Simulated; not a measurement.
# Rb2Zn8As3P3, a composed functional: a self-consistent calculation at fixed positions

Program: an electronic-structure code (development build), plane waves with its own PAW datasets. The cell is a stack of two films. It was generated, and needn't be a real material.

## Input

Lengths are in Å, energies in eV and positions fractional. Keys for the starting density, mixing and convergence are left out.

```yaml
crystal:
  lattice:
    - [10.110321, -0.050174, -0.086155]
    - [-0.02022, 4.096984, -0.037016]
    - [-0.07758, -0.082711, 9.186754]
  atoms:
    - { symbol: Rb, position: [0.229703, 0.278972, 0.122284] }
    - { symbol: Zn, position: [0.892468, 0.244811, 0.355847] }
    - { symbol: Zn, position: [0.889764, 0.757518, 0.118518] }
    - { symbol: Zn, position: [0.588395, 0.281168, 0.352265] }
    - { symbol: Zn, position: [0.576415, 0.748279, 0.121742] }
    - { symbol: As, position: [0.022859, 0.791277, 0.34774] }
    - { symbol: As, position: [0.45133, 0.758296, 0.351561] }
    - { symbol: As, position: [0.730748, 0.266416, 0.11992] }
    - { symbol: Rb, position: [0.534822, 0.504963, 0.843073] }
    - { symbol: Zn, position: [0.204691, 0.515166, 0.632958] }
    - { symbol: Zn, position: [0.191768, 0.03543, 0.842207] }
    - { symbol: Zn, position: [0.882505, 0.54202, 0.618035] }
    - { symbol: Zn, position: [0.88583, 0.015544, 0.849043] }
    - { symbol: P, position: [0.324746, 0.009478, 0.625194] }
    - { symbol: P, position: [0.764346, 0.040118, 0.630526] }
    - { symbol: P, position: [0.040679, 0.533053, 0.841052] }
kpoints:
  mp_grid: { grid: [2, 5, 2], shift: [0.0, 0.5, 0.5] }
magnetization:
  spin_polarized: false
scf:
  occupations: { method: gaussian, width: 0.1332 }
  lower_state_search: "off"
hamiltonian:
  pseudopotentials: { kind: paw }
  xc:
    exchange: { pbe: { weight: 1.0, kappa: 0.851, mu: 0.1257 } }
    correlation: { pbe: { weight: 1.0, beta: 0.0777 } }
basis:
  ecutwfc: 420
```

## Result

- Free energy: -49238.3257 eV per cell, -3077.3954 eV per atom (its zero depends on the PAW datasets)
- Energy extrapolated to zero smearing: -49238.3139 eV per cell
- Valence electrons: 174
- k-points at the start of the run: 10
- Spin: not polarised

Electrons near each atom are the smooth valence density's integral over a sphere (radii in Å: Rb 1.40, Zn 1.40, As 1.40, P 1.39). The spheres may overlap, only waves up to 11 Å⁻¹ are summed, and the values aren't ionic charges.

| Atom | Electrons |
|---|---|
| Rb 1 | 7.47 |
| Zn 2 | 11.30 |
| Zn 3 | 11.19 |
| Zn 4 | 11.19 |
| Zn 5 | 11.26 |
| As 6 | 14.07 |
| As 7 | 13.99 |
| As 8 | 14.14 |
| Rb 9 | 7.47 |
| Zn 10 | 11.24 |
| Zn 11 | 11.25 |
| Zn 12 | 11.29 |
| Zn 13 | 11.22 |
| P 14 | 4.36 |
| P 15 | 4.42 |
| P 16 | 4.48 |

Long-wave Fourier components of the smooth valence density, as its integral over the cell times exp(-iG·r), in electrons:

| h k l | d, Å | Re | Im |
|---|---|---|---|
| 1 0 0 | 10.109 | 17.0 | 20.3 |
| 0 0 1 | 9.185 | -0.49 | -20.3 |
| 1 0 -1 | 6.856 | -25.2 | -6.01 |
| 1 0 1 | 6.741 | 19.4 | 25.4 |
| 2 0 0 | 5.054 | 8.14 | 8.57 |
| 0 0 2 | 4.592 | -22.4 | 5.17 |
| 2 0 -1 | 4.460 | -11.8 | 12.7 |
| 2 0 1 | 4.396 | -17.3 | -34.3 |
| 1 0 -2 | 4.208 | -12.8 | 2.39 |
| 1 0 2 | 4.154 | 8.26 | 3.26 |
| 0 1 0 | 4.096 | -2.35 | 6.47 |
| 1 -1 0 | 3.810 | -2.78 | -2.38 |
| 1 1 0 | 3.783 | 17.4 | 0.04 |
| 0 1 -1 | 3.767 | 7.62 | -2.54 |

This state isn't known to be the ground state.
